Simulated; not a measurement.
# Nd5P5, r2SCAN: a self-consistent calculation at fixed positions

Program: an electronic-structure code (development build), plane waves with its own PAW datasets. The cell is a slab in vacuum. It was generated, and needn't be a real material.

## Input

Lengths are in Å, energies in eV and positions fractional. Keys for the starting density, mixing and convergence are left out.

```yaml
crystal:
  lattice:
    - [4.120574, 0.0, 0.0]
    - [-2.055922, 3.576541, 0.0]
    - [0.0, 0.0, 29.087232]
  atoms:
    - { symbol: Nd, position: [0.934075, 0.114103, 0.027392] }
    - { symbol: Nd, position: [0.530851, 0.398265, 0.147181] }
    - { symbol: Nd, position: [0.263452, 0.752533, 0.255829] }
    - { symbol: Nd, position: [0.857929, 0.07794, 0.377621] }
    - { symbol: Nd, position: [0.535771, 0.354831, 0.489515] }
    - { symbol: P, position: [0.253314, 0.784518, 0.090413] }
    - { symbol: P, position: [0.895424, 0.10053, 0.202222] }
    - { symbol: P, position: [0.586058, 0.422206, 0.321127] }
    - { symbol: P, position: [0.273198, 0.780881, 0.429395] }
    - { symbol: P, position: [0.895017, 0.06508, 0.550376] }
kpoints:
  mp_grid: { grid: [5, 5, 1], shift: [0.0, 0.5, 0.0] }
magnetization:
  spin_polarized: false
scf:
  occupations: { method: fermi_dirac }
  lower_state_search: standard
hamiltonian:
  pseudopotentials: { kind: paw }
  xc: r2scan
basis:
  ecutwfc: 500
```

## Result

- Free energy: -40519.7440 eV per cell, -4051.9744 eV per atom (its zero depends on the PAW datasets)
- Energy extrapolated to zero smearing: -40518.8498 eV per cell
- Valence electrons: 95
- k-points at the start of the run: 13
- Spin: not polarised

Electrons near each atom are the smooth valence density's integral over a sphere (radii in Å: Nd 1.40, P 1.39). The spheres may overlap, only waves up to 11 Å⁻¹ are summed, and the values aren't ionic charges.

| Atom | Electrons |
|---|---|
| Nd 1 | 11.45 |
| Nd 2 | 11.53 |
| Nd 3 | 11.48 |
| Nd 4 | 11.56 |
| Nd 5 | 11.46 |
| P 6 | 4.56 |
| P 7 | 4.71 |
| P 8 | 4.54 |
| P 9 | 4.70 |
| P 10 | 4.11 |

Long-wave Fourier components of the smooth valence density, as the integral over the cell of the density times exp(-iG·r), in electrons:

| h k l | d, Å | Re | Im |
|---|---|---|---|
| 0 0 1 | 29.087 | -8.03 | -50.3 |
| 0 0 2 | 14.544 | 11.2 | -3.84 |
| 0 0 3 | 9.696 | -6.87 | -11.6 |
| 0 0 4 | 7.272 | 8.59 | -2.56 |
| 0 0 5 | 5.817 | 1.60 | -3.02 |
| 0 0 6 | 4.848 | 7.31 | -8.51 |
| 0 0 7 | 4.155 | 0.68 | 1.43 |
| 0 0 8 | 3.636 | 18.5 | -11.6 |
| 0 1 0 | 3.576 | 5.04 | -10.6 |
| 1 0 0 | 3.572 | -2.67 | 3.99 |
| 1 -1 0 | 3.569 | 3.64 | 4.22 |
| 0 1 1 | 3.550 | 1.57 | 1.10 |
| 0 1 -1 | 3.550 | 0.81 | 1.94 |
| 1 0 1 | 3.546 | 4.63 | 0.25 |

This state isn't known to be the ground state. Spin polarisation was switched off, and a magnetic state may lie much lower.
